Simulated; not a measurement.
# Ba2Zn2P2S2, r2SCAN: a self-consistent calculation at fixed positions

Program: an electronic-structure code (development build), plane waves with its own PAW datasets. The cell is a known structure type with other elements put in, then strained and with its atoms displaced. It was generated, and needn't be a real material.

## Input

Lengths are in Å, energies in eV and positions fractional. Keys for the starting density, mixing and convergence are left out.

```yaml
crystal:
  lattice:
    - [4.140098, 0.02176, 0.043031]
    - [0.02176, 4.107815, 0.031412]
    - [0.097913, 0.071475, 9.609609]
  atoms:
    - { symbol: Ba, position: [0.257955, 0.24009, 0.33217] }
    - { symbol: Ba, position: [0.76635, 0.749988, 0.665625] }
    - { symbol: Zn, position: [0.245778, 0.752038, 0.004971] }
    - { symbol: Zn, position: [0.743246, 0.258201, 0.998674] }
    - { symbol: P, position: [0.744781, 0.756032, 0.149248] }
    - { symbol: P, position: [0.252816, 0.242286, 0.846059] }
    - { symbol: S, position: [0.245267, 0.760957, 0.496893] }
    - { symbol: S, position: [0.747734, 0.246932, 0.503359] }
kpoints:
  mp_grid: { grid: [4, 5, 2], shift: [0.5, 0.0, 0.5] }
magnetization:
  spin_polarized: false
scf:
  occupations: { method: methfessel_paxton, width: 0.0335 }
  lower_state_search: "off"
hamiltonian:
  pseudopotentials: { kind: paw }
  xc: r2scan
basis:
  ecutwfc: 500
```

## Result

- Free energy: -21913.2680 eV per cell, -2739.1585 eV per atom (its zero depends on the PAW datasets)
- Energy extrapolated to zero smearing: -21913.2678 eV per cell
- Valence electrons: 66
- k-points at the start of the run: 20
- Spin: not polarised

Electrons near each atom are the smooth valence density's integral over a sphere (radii in Å: Ba 1.40, Zn 1.40, P 1.39, S 1.32). The spheres may overlap, only waves up to 11 Å⁻¹ are summed, and the values aren't ionic charges.

| Atom | Electrons |
|---|---|
| Ba 1 | 7.70 |
| Ba 2 | 7.70 |
| Zn 3 | 11.28 |
| Zn 4 | 11.28 |
| P 5 | 4.52 |
| P 6 | 4.47 |
| S 7 | 5.62 |
| S 8 | 5.60 |

Long-wave Fourier components of the smooth valence density, as its integral over the cell times exp(-iG·r), in electrons:

| h k l | d, Å | Re | Im |
|---|---|---|---|
| 0 0 1 | 9.607 | 8.21 | -0.23 |
| 0 0 2 | 4.804 | 20.7 | -0.63 |
| 1 0 0 | 4.139 | 0.04 | -0.02 |
| 0 1 0 | 4.107 | 0.56 | 0.02 |
| 1 0 1 | 3.830 | -5.14 | 0.69 |
| 0 1 1 | 3.797 | -4.32 | -0.24 |
| 1 0 -1 | 3.773 | 4.20 | -0.65 |
| 0 1 -1 | 3.756 | 2.87 | 0.27 |
| 0 0 3 | 3.202 | 15.4 | -0.60 |
| 1 0 2 | 3.168 | 9.79 | -0.27 |
| 0 1 2 | 3.145 | 10.4 | 0.39 |
| 1 0 -2 | 3.104 | -9.68 | 0.68 |
| 0 1 -2 | 3.099 | -10.6 | -0.03 |
| 1 1 0 | 2.931 | 11.8 | 0.27 |

This state isn't known to be the ground state.
